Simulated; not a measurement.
# H4Cl4, r2SCAN: a self-consistent calculation at fixed positions

Program: an electronic-structure code (development build), plane waves with its own PAW datasets. The cell is a crystal's, with a point defect. It was generated, and needn't be a real material.

## Input

Lengths are in Å, energies in eV and positions fractional. Keys for the starting density, mixing and convergence are left out.

```yaml
crystal:
  lattice:
    - [-2.691863, 2.6892, 5.382108]
    - [2.68686, -2.688876, 5.379444]
    - [2.689495, 2.689172, -0.00117]
  atoms:
    - { symbol: H, position: [0.965815, 0.997708, 0.056041] }
    - { symbol: H, position: [0.039754, 0.460119, 0.493272] }
    - { symbol: H, position: [0.460778, 0.01448, 0.469782] }
    - { symbol: Cl, position: [0.480185, 0.528357, 0.067491] }
    - { symbol: H, position: [0.243067, 0.182314, 0.959792] }
    - { symbol: Cl, position: [0.237199, 0.681593, 0.39987] }
    - { symbol: Cl, position: [0.780932, 0.258088, 0.484118] }
    - { symbol: Cl, position: [0.73896, 0.781687, 0.884661] }
kpoints:
  mp_grid: { grid: [3, 3, 5], shift: [0.0, 0.0, 0.5] }
magnetization:
  spin_polarized: false
scf:
  occupations: { method: fermi_dirac }
  lower_state_search: "off"
hamiltonian:
  pseudopotentials: { kind: paw }
  xc: r2scan
basis:
  ecutwfc: 500
```

## Result

- Free energy: -4387.6750 eV per cell, -548.4594 eV per atom (its zero depends on the PAW datasets)
- Energy extrapolated to zero smearing: -4387.6435 eV per cell
- Valence electrons: 32
- k-points at the start of the run: 23
- Spin: not polarised

Electrons near each atom are the smooth valence density's integral over a sphere (radii in Å: H 0.66, Cl 1.28). The spheres may overlap, only waves up to 11 Å⁻¹ are summed, and the values aren't ionic charges.

| Atom | Electrons |
|---|---|
| H 1 | 0.33 |
| H 2 | 0.33 |
| H 3 | 0.35 |
| Cl 4 | 6.17 |
| H 5 | 0.42 |
| Cl 6 | 6.14 |
| Cl 7 | 6.00 |
| Cl 8 | 5.99 |

Long-wave Fourier components of the smooth valence density, as its integral over the cell times exp(-iG·r), in electrons:

| h k l | d, Å | Re | Im |
|---|---|---|---|
| 1 0 0 | 6.213 | -3.79 | 4.23 |
| 0 1 0 | 6.209 | -6.03 | 5.13 |
| 1 1 0 | 5.381 | 8.54 | 1.42 |
| 0 0 1 | 3.803 | -0.59 | -2.03 |
| 1 -1 0 | 3.803 | 0.14 | 4.67 |
| 2 1 0 | 3.245 | -0.10 | -2.71 |
| 1 0 -1 | 3.244 | 0.23 | 0.45 |
| 0 1 -1 | 3.244 | -0.14 | 1.38 |
| 1 2 0 | 3.244 | -9.01 | -3.69 |
| 1 0 1 | 3.243 | -8.37 | 2.42 |
| 0 1 1 | 3.243 | -1.10 | 6.92 |
| 2 0 0 | 3.107 | -6.29 | 1.52 |
| 1 1 -1 | 3.107 | -5.16 | 5.85 |
| 1 1 1 | 3.105 | -3.94 | -6.52 |

This state isn't known to be the ground state.
